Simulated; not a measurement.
# S7SePbMo6, revPBE: a self-consistent calculation at fixed positions

Program: an electronic-structure code (development build), plane waves with its own PAW datasets. The cell is a crystal's, with a point defect. It was generated, and needn't be a real material.

## Input

Lengths are in Å, energies in eV and positions fractional. Keys for the starting density, mixing and convergence are left out.

```yaml
crystal:
  lattice:
    - [4.68183, 2.704095, 3.886716]
    - [-4.683752, 2.705924, 3.887761]
    - [0.000623, -5.411515, 3.888273]
  atoms:
    - { symbol: S, position: [0.211785, 0.247277, 0.21641] }
    - { symbol: S, position: [0.761059, 0.758569, 0.745218] }
    - { symbol: S, position: [0.388609, 0.12593, 0.742836] }
    - { symbol: S, position: [0.750206, 0.422055, 0.102207] }
    - { symbol: Se, position: [0.113911, 0.726508, 0.383587] }
    - { symbol: S, position: [0.634599, 0.905838, 0.240819] }
    - { symbol: S, position: [0.253874, 0.624336, 0.868907] }
    - { symbol: S, position: [0.856577, 0.290182, 0.640494] }
    - { symbol: Pb, position: [0.001614, 0.973779, 0.998121] }
    - { symbol: Mo, position: [0.249618, 0.420022, 0.564676] }
    - { symbol: Mo, position: [0.546175, 0.201217, 0.430842] }
    - { symbol: Mo, position: [0.418628, 0.565006, 0.253806] }
    - { symbol: Mo, position: [0.779322, 0.563505, 0.42872] }
    - { symbol: Mo, position: [0.43162, 0.74108, 0.572267] }
    - { symbol: Mo, position: [0.588042, 0.437274, 0.806912] }
kpoints:
  mp_grid: { grid: [3, 3, 3], shift: [0.5, 0.5, 0.5] }
magnetization:
  spin_polarized: false
scf:
  occupations: { method: fermi_dirac }
  lower_state_search: "off"
hamiltonian:
  pseudopotentials: { kind: paw }
  xc: revpbe
basis:
  ecutwfc: 420
```

## Result

- Free energy: -53494.8751 eV per cell, -3566.3250 eV per atom (its zero depends on the PAW datasets)
- Energy extrapolated to zero smearing: -53494.7637 eV per cell
- Valence electrons: 156
- k-points at the start of the run: 14
- Spin: not polarised

Electrons near each atom are the smooth valence density's integral over a sphere (radii in Å: S 1.32, Se 1.40, Pb 1.40, Mo 1.40). The spheres may overlap, only waves up to 11 Å⁻¹ are summed, and the values aren't ionic charges.

| Atom | Electrons |
|---|---|
| S 1 | 5.33 |
| S 2 | 5.45 |
| S 3 | 5.48 |
| S 4 | 5.54 |
| Se 5 | 15.44 |
| S 6 | 5.36 |
| S 7 | 5.47 |
| S 8 | 5.56 |
| Pb 9 | 11.84 |
| Mo 10 | 13.05 |
| Mo 11 | 12.73 |
| Mo 12 | 12.99 |
| Mo 13 | 12.89 |
| Mo 14 | 13.07 |
| Mo 15 | 12.97 |

Long-wave Fourier components of the smooth valence density, as its integral over the cell times exp(-iG·r), in electrons:

| h k l | d, Å | Re | Im |
|---|---|---|---|
| 0 0 1 | 6.663 | -34.0 | -5.92 |
| 0 1 0 | 6.661 | -33.1 | 11.4 |
| 1 0 0 | 6.658 | -21.3 | -6.49 |
| 0 1 1 | 4.735 | 28.0 | -7.05 |
| 1 1 0 | 4.735 | 23.4 | 10.7 |
| 1 0 1 | 4.735 | 11.0 | 2.05 |
| 0 1 -1 | 4.686 | 11.0 | -6.54 |
| 1 0 -1 | 4.684 | 18.4 | 13.6 |
| 1 -1 0 | 4.683 | 9.14 | -8.65 |
| 1 1 1 | 3.888 | 21.0 | -8.00 |
| 1 1 -1 | 3.833 | 4.91 | -7.49 |
| 1 -1 1 | 3.832 | 17.1 | 4.64 |
| 1 -1 -1 | 3.831 | 21.1 | -4.24 |
| 0 0 2 | 3.331 | 4.58 | 13.1 |

This state isn't known to be the ground state.
